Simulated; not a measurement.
# Cl16Tl4Pd2Hg4, PBE: a self-consistent calculation at fixed positions

Program: an electronic-structure code (development build), plane waves with its own PAW datasets. The cell is a slab in vacuum. It was generated, and needn't be a real material.

## Input

Lengths are in Å, energies in eV and positions fractional. Keys for the starting density, mixing and convergence are left out.

```yaml
crystal:
  lattice:
    - [10.129808, 0.0, 0.0]
    - [1.47948, 6.058568, 0.0]
    - [0.0, 0.0, 27.11339412]
  atoms:
    - { symbol: Cl, position: [0.73811, 0.059, 0.38059998] }
    - { symbol: Cl, position: [0.861739, 0.482685, 0.58974434] }
    - { symbol: Cl, position: [0.363467, 0.290771, 0.4160075] }
    - { symbol: Cl, position: [0.47003, 0.703228, 0.61925252] }
    - { symbol: Tl, position: [0.928672, 0.743945, 0.47867882] }
    - { symbol: Tl, position: [0.043301, 0.145436, 0.68650181] }
    - { symbol: Tl, position: [0.192949, 0.653537, 0.31349819] }
    - { symbol: Tl, position: [0.282207, 0.033826, 0.52721257] }
    - { symbol: Pd, position: [0.055496, 0.185616, 0.400235] }
    - { symbol: Pd, position: [0.14212, 0.598547, 0.60852171] }
    - { symbol: Cl, position: [0.600729, 0.637158, 0.46434605] }
    - { symbol: Cl, position: [0.694133, 0.104522, 0.67914066] }
    - { symbol: Cl, position: [0.503005, 0.749909, 0.32349942] }
    - { symbol: Cl, position: [0.630615, 0.085034, 0.53407379] }
    - { symbol: Hg, position: [0.660058, 0.390034, 0.42292171] }
    - { symbol: Hg, position: [0.791787, 0.770596, 0.64527709] }
    - { symbol: Hg, position: [0.413252, 0.992746, 0.37020216] }
    - { symbol: Hg, position: [0.537913, 0.399231, 0.57791474] }
    - { symbol: Cl, position: [0.979805, 0.242067, 0.47441352] }
    - { symbol: Cl, position: [0.065438, 0.603828, 0.68327347] }
    - { symbol: Cl, position: [0.192329, 0.865423, 0.41429485] }
    - { symbol: Cl, position: [0.295073, 0.233742, 0.62804102] }
    - { symbol: Cl, position: [0.153646, 0.16103, 0.31809471] }
    - { symbol: Cl, position: [0.249639, 0.532697, 0.52803666] }
    - { symbol: Cl, position: [0.925617, 0.523092, 0.37378381] }
    - { symbol: Cl, position: [0.02139, 0.921237, 0.58174194] }
kpoints:
  mp_grid: { grid: [2, 3, 1], shift: [0.0, 0.5, 0.0] }
magnetization:
  spin_polarized: false
scf:
  occupations: { method: cold, width: 0.2719 }
  lower_state_search: "off"
hamiltonian:
  pseudopotentials: { kind: paw }
  xc: pbe
efield:
  axis: 3
  dipole_correction: true
  amplitude: -0.108
basis:
  ecutwfc: 420
```

## Result

- Free energy: -132261.6762 eV per cell, -5086.9875 eV per atom (its zero depends on the PAW datasets)
- Energy extrapolated to zero smearing: -132261.6762 eV per cell
- Valence electrons: 280
- k-points at the start of the run: 4
- Spin: not polarised

Electrons near each atom are the smooth valence density's integral over a sphere (radii in Å: Cl 1.28, Tl 1.40, Pd 1.40, Hg 1.40). The spheres may overlap, only waves up to 11 Å⁻¹ are summed, and the values aren't ionic charges.

| Atom | Electrons |
|---|---|
| Cl 1 | 6.22 |
| Cl 2 | 6.21 |
| Cl 3 | 6.34 |
| Cl 4 | 6.32 |
| Tl 5 | 11.11 |
| Tl 6 | 11.11 |
| Tl 7 | 11.10 |
| Tl 8 | 11.13 |
| Pd 9 | 17.61 |
| Pd 10 | 17.46 |
| Cl 11 | 6.94 |
| Cl 12 | 6.22 |
| Cl 13 | 6.57 |
| Cl 14 | 6.23 |
| Hg 15 | 19.17 |
| Hg 16 | 18.61 |
| Hg 17 | 19.07 |
| Hg 18 | 18.72 |
| Cl 19 | 6.34 |
| Cl 20 | 6.34 |
| Cl 21 | 6.34 |
| Cl 22 | 6.17 |
| Cl 23 | 6.20 |
| Cl 24 | 6.18 |
| Cl 25 | 6.21 |
| Cl 26 | 6.27 |

Long-wave Fourier components of the smooth valence density, as its integral over the cell times exp(-iG·r), in electrons:

| h k l | d, Å | Re | Im |
|---|---|---|---|
| 0 0 1 | 27.113 | -207 | 2.84 |
| 0 0 2 | 13.557 | 52.6 | -0.80 |
| 1 0 0 | 9.841 | 14.8 | -15.1 |
| 1 0 1 | 9.250 | -23.4 | 22.6 |
| 1 0 -1 | 9.250 | 13.6 | -8.85 |
| 0 0 3 | 9.038 | 63.6 | -5.10 |
| 1 0 2 | 7.964 | 0.08 | -3.94 |
| 1 0 -2 | 7.964 | -23.1 | 18.7 |
| 0 0 4 | 6.778 | -81.8 | 8.91 |
| 1 0 3 | 6.657 | 28.7 | -20.7 |
| 1 0 -3 | 6.657 | -3.80 | -0.40 |
| 0 1 0 | 6.059 | -4.68 | -3.09 |
| 0 1 1 | 5.913 | -3.23 | -6.88 |
| 0 1 -1 | 5.913 | 18.9 | 20.7 |

This state isn't known to be the ground state.
